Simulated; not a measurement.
# O6EuTa2, r2SCAN: a self-consistent calculation at fixed positions

Program: an electronic-structure code (development build), plane waves with its own PAW datasets. The cell is strained, with displaced atoms. It was generated, and needn't be a real material.

## Input

Lengths are in Å, energies in eV and positions fractional. Keys for the starting density, mixing and convergence are left out.

```yaml
crystal:
  lattice:
    - [3.971409, 0.002059, -0.003486]
    - [0.002059, 3.987354, -0.001251]
    - [-0.00701, -0.002515, 8.015629]
  atoms:
    - { symbol: O, position: [0.009178, 0.501498, 0.217075] }
    - { symbol: O, position: [0.004429, 0.480367, 0.777943] }
    - { symbol: O, position: [0.517306, 0.511163, 0.501531] }
    - { symbol: O, position: [0.493293, 0.508971, 0.004924] }
    - { symbol: Eu, position: [0.015895, 0.983658, 0.001233] }
    - { symbol: O, position: [0.492531, 0.99611, 0.221849] }
    - { symbol: O, position: [0.51736, 0.020535, 0.778805] }
    - { symbol: Ta, position: [0.481729, 0.499908, 0.2606] }
    - { symbol: Ta, position: [0.500002, 0.484172, 0.740675] }
kpoints:
  mp_grid: { grid: [5, 5, 3], shift: [0.0, 0.0, 0.5] }
magnetization:
  spin_polarized: false
scf:
  occupations: { method: fermi_dirac }
  lower_state_search: standard
hamiltonian:
  pseudopotentials: { kind: paw }
  xc: r2scan
basis:
  ecutwfc: 500
```

## Result

- Free energy: -32086.4539 eV per cell, -3565.1615 eV per atom (its zero depends on the PAW datasets)
- Energy extrapolated to zero smearing: -32086.3684 eV per cell
- Valence electrons: 79
- k-points at the start of the run: 38
- Spin: not polarised

Electrons near each atom are the smooth valence density's integral over a sphere (radii in Å: O 0.95, Eu 1.40, Ta 1.40). The spheres may overlap, only waves up to 11 Å⁻¹ are summed, and the values aren't ionic charges.

| Atom | Electrons |
|---|---|
| O 1 | 5.82 |
| O 2 | 5.81 |
| O 3 | 5.82 |
| O 4 | 5.80 |
| Eu 5 | 14.66 |
| O 6 | 5.81 |
| O 7 | 5.83 |
| Ta 8 | 11.75 |
| Ta 9 | 11.79 |

Long-wave Fourier components of the smooth valence density, as the integral over the cell of the density times exp(-iG·r), in electrons:

| h k l | d, Å | Re | Im |
|---|---|---|---|
| 0 0 1 | 8.016 | 18.2 | -0.21 |
| 0 0 2 | 4.008 | -13.5 | -0.75 |
| 0 1 0 | 3.987 | -15.1 | -0.09 |
| 1 0 0 | 3.971 | -15.0 | -1.92 |
| 0 1 -1 | 3.571 | 9.54 | 0.92 |
| 0 1 1 | 3.569 | 13.9 | 0.93 |
| 1 0 -1 | 3.561 | 13.8 | -1.90 |
| 1 0 1 | 3.556 | 10.1 | -1.81 |
| 0 1 -2 | 2.828 | 11.7 | 2.60 |
| 0 1 2 | 2.826 | 12.6 | 3.42 |
| 1 0 -2 | 2.824 | 12.5 | 0.32 |
| 1 0 2 | 2.818 | 12.0 | 0.02 |
| 1 1 0 | 2.815 | 12.3 | 1.11 |
| 1 -1 0 | 2.812 | 12.0 | -0.80 |

This state isn't known to be the ground state. Spin polarisation was switched off, and a magnetic state may lie much lower.
